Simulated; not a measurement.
# CuPt2, HSE06: a self-consistent calculation at fixed positions

Program: an electronic-structure code (development build), plane waves with its own PAW datasets. The cell is a known structure type with other elements put in, at an estimated volume. It was generated, and needn't be a real material.

## Input

Lengths are in Å, energies in eV and positions fractional. Keys for the starting density, mixing and convergence are left out.

```yaml
crystal:
  lattice:
    - [0.0, 0.0, 3.869907]
    - [2.716348, 0.0, 0.0]
    - [1.358174, 4.071557, -1.934953]
  atoms:
    - { symbol: Cu, position: [0.0, 0.0, 0.0], spin: 1.0 }
    - { symbol: Pt, position: [0.353, 0.647, 0.706] }
    - { symbol: Pt, position: [0.647, 0.353, 0.294] }
kpoints:
  mp_grid: { grid: [3, 4, 3], shift: [0, 0, 0] }
magnetization:
  spin_polarized: true
scf:
  occupations: { method: fermi_dirac }
hamiltonian:
  pseudopotentials: { kind: paw }
  xc: hse06
basis:
  ecutwfc: 420
```

## Result

The hybrid ran on the mesh above. Its free energy and density were then corrected to a 5×7×5 mesh, by adding the change that a PBE run showed between the two meshes.

- Free energy: -31674.4081 eV per cell, -10558.1360 eV per atom (its zero depends on the PAW datasets)
- Valence electrons: 55
- k-points at the start of the run: 14
- Spin: collinear, with every site's spin moment under 0.01 μB

Electrons near each atom are the smooth valence density's integral over a sphere (radii in Å: Cu 1.40, Pt 1.40). The spheres may overlap, only waves up to 11 Å⁻¹ are summed, and the values aren't ionic charges.

| Atom | Electrons |
|---|---|
| Cu 1 | 18.83 |
| Pt 2 | 17.20 |
| Pt 3 | 17.20 |

Long-wave Fourier components of the smooth valence density, as its integral over the cell times exp(-iG·r), in electrons:

| h k l | d, Å | Re | Im |
|---|---|---|---|
| 0 0 1 | 4.072 | 8.94 | 0.00 |
| 1 0 0 | 3.495 | 0.70 | 0.00 |
| 1 0 -1 | 3.495 | 0.70 | 0.00 |
| 0 1 0 | 2.577 | 2.36 | 0.00 |
| 0 1 1 | 2.577 | 2.36 | 0.00 |
| 1 1 0 | 2.223 | 27.4 | 0.00 |
| 1 -1 -1 | 2.223 | 27.4 | 0.00 |
| 1 0 1 | 2.222 | 26.5 | 0.00 |
| 1 0 -2 | 2.222 | 26.5 | 0.00 |
| 0 0 2 | 2.036 | 0.33 | 0.00 |
| 1 1 1 | 1.951 | 7.95 | 0.00 |
| 1 -1 0 | 1.951 | 7.95 | 0.00 |
| 1 1 -1 | 1.951 | 7.95 | 0.00 |
| 1 -1 -2 | 1.951 | 7.95 | 0.00 |

This state isn't known to be the ground state.
